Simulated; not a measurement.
# Rb3Au3Sb2, r2SCAN: a self-consistent calculation at fixed positions

Program: an electronic-structure code (development build), plane waves with its own PAW datasets. The cell is a slab in vacuum. It was generated, and needn't be a real material.

## Input

Lengths are in Å, energies in eV and positions fractional. Keys for the starting density, mixing and convergence are left out.

```yaml
crystal:
  lattice:
    - [6.482836, 0.0, 0.0]
    - [0.023123, -8.183257, 0.0]
    - [0.0, 0.0, 21.21574692]
  atoms:
    - { symbol: Rb, position: [0.461178, 0.463614, 0.40064581] }
    - { symbol: Rb, position: [0.973135, 0.168089, 0.43770981] }
    - { symbol: Rb, position: [0.472419, 0.474705, 0.5993542] }
    - { symbol: Au, position: [0.2187, 0.82015, 0.51598065] }
    - { symbol: Au, position: [0.451774, 0.971115, 0.40281207] }
    - { symbol: Au, position: [0.718722, 0.81034, 0.51641195] }
    - { symbol: Sb, position: [0.960444, 0.562361, 0.5149567] }
    - { symbol: Sb, position: [0.455758, 0.067066, 0.5192268] }
kpoints:
  mp_grid: { grid: [3, 3, 1], shift: [0.0, 0.0, 0.0] }
magnetization:
  spin_polarized: false
scf:
  occupations: { method: fermi_dirac, width: 0.0315 }
  lower_state_search: "off"
hamiltonian:
  pseudopotentials: { kind: paw }
  xc: r2scan
efield:
  axis: 3
  dipole_correction: true
  amplitude: 0.273
basis:
  ecutwfc: 500
```

## Result

- Free energy: -62323.9514 eV per cell, -7790.4939 eV per atom (its zero depends on the PAW datasets)
- Energy extrapolated to zero smearing: -62323.9504 eV per cell
- Valence electrons: 114
- k-points at the start of the run: 5
- Spin: not polarised

Electrons near each atom are the smooth valence density's integral over a sphere (radii in Å: Rb 1.40, Au 1.40, Sb 1.40). The spheres may overlap, only waves up to 11 Å⁻¹ are summed, and the values aren't ionic charges.

| Atom | Electrons |
|---|---|
| Rb 1 | 7.43 |
| Rb 2 | 7.46 |
| Rb 3 | 7.45 |
| Au 4 | 17.88 |
| Au 5 | 17.80 |
| Au 6 | 17.86 |
| Sb 7 | 13.18 |
| Sb 8 | 13.21 |

Long-wave Fourier components of the smooth valence density, as its integral over the cell times exp(-iG·r), in electrons:

| h k l | d, Å | Re | Im |
|---|---|---|---|
| 0 0 1 | 21.216 | -105 | -7.22 |
| 0 0 2 | 10.608 | 81.4 | 9.55 |
| 0 1 0 | 8.183 | 20.2 | 25.8 |
| 0 1 1 | 7.635 | -23.3 | -35.7 |
| 0 1 -1 | 7.635 | -15.0 | -16.1 |
| 0 0 3 | 7.072 | -52.9 | -4.74 |
| 1 0 0 | 6.483 | -22.8 | -7.14 |
| 0 1 2 | 6.479 | 24.5 | 41.2 |
| 0 1 -2 | 6.479 | 8.39 | 10.9 |
| 1 0 1 | 6.200 | 14.9 | 12.0 |
| 1 0 -1 | 6.200 | 20.2 | -0.62 |
| 1 0 2 | 5.532 | -0.34 | -11.4 |
| 1 0 -2 | 5.532 | -8.55 | 7.35 |
| 0 1 3 | 5.351 | -24.0 | -39.7 |

This state isn't known to be the ground state.
